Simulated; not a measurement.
# SmBi2O4I, r2SCAN: a self-consistent calculation at fixed positions

Program: an electronic-structure code (development build), plane waves with its own PAW datasets. The cell is a known structure type with other elements put in, at an estimated volume. It was generated, and needn't be a real material.

## Input

Lengths are in Å, energies in eV and positions fractional. Keys for the starting density, mixing and convergence are left out.

```yaml
crystal:
  lattice:
    - [3.98462449, 0.0, 0.0]
    - [0.0, 3.98462449, 0.0]
    - [0.0, 0.0, 9.72176584]
  atoms:
    - { symbol: Sm, position: [0.0, 0.0, 0.0] }
    - { symbol: Bi, position: [0.5, 0.5, 0.7396] }
    - { symbol: Bi, position: [0.5, 0.5, 0.2604] }
    - { symbol: O, position: [0.5, 0.0, 0.856] }
    - { symbol: O, position: [0.0, 0.5, 0.856] }
    - { symbol: O, position: [0.5, 0.0, 0.144] }
    - { symbol: O, position: [0.0, 0.5, 0.144] }
    - { symbol: I, position: [0.0, 0.0, 0.5] }
kpoints:
  mp_grid: { grid: [5, 5, 2], shift: [0.0, 0.0, 0.5] }
magnetization:
  spin_polarized: false
scf:
  occupations: { method: fermi_dirac }
  lower_state_search: standard
hamiltonian:
  pseudopotentials: { kind: paw }
  xc: r2scan
basis:
  ecutwfc: 500
```

## Result

- Free energy: -42883.0254 eV per cell, -5360.3782 eV per atom (its zero depends on the PAW datasets)
- Energy extrapolated to zero smearing: -42882.8918 eV per cell
- Valence electrons: 87
- k-points at the start of the run: 25 (the crystal's symmetry wasn't imposed)
- Spin: not polarised

Electrons near each atom are the smooth valence density's integral over a sphere (radii in Å: Sm 1.40, Bi 1.40, O 0.95, I 1.40). The spheres may overlap, only waves up to 11 Å⁻¹ are summed, and the values aren't ionic charges.

| Atom | Electrons |
|---|---|
| Sm 1 | 13.63 |
| Bi 2 | 12.61 |
| Bi 3 | 12.61 |
| O 4 | 5.68 |
| O 5 | 5.68 |
| O 6 | 5.68 |
| O 7 | 5.68 |
| I 8 | 15.14 |

Long-wave Fourier components of the smooth valence density, as its integral over the cell times exp(-iG·r), in electrons:

| h k l | d, Å | Re | Im |
|---|---|---|---|
| 0 0 1 | 9.722 | 11.5 | 0.00 |
| 0 0 2 | 4.861 | -1.58 | 0.00 |
| 0 1 0 | 3.985 | 3.49 | 0.00 |
| 1 0 0 | 3.985 | 3.49 | 0.00 |
| 0 1 1 | 3.687 | -0.21 | 0.00 |
| 0 1 -1 | 3.687 | -0.21 | 0.00 |
| 1 0 1 | 3.687 | -0.21 | 0.00 |
| 1 0 -1 | 3.687 | -0.21 | 0.00 |
| 0 0 3 | 3.241 | -15.5 | 0.00 |
| 0 1 2 | 3.082 | 35.2 | 0.00 |
| 0 1 -2 | 3.082 | 35.2 | 0.00 |
| 1 0 2 | 3.082 | 35.2 | 0.00 |
| 1 0 -2 | 3.082 | 35.2 | 0.00 |
| 1 1 0 | 2.818 | 14.8 | 0.00 |

This state isn't known to be the ground state.
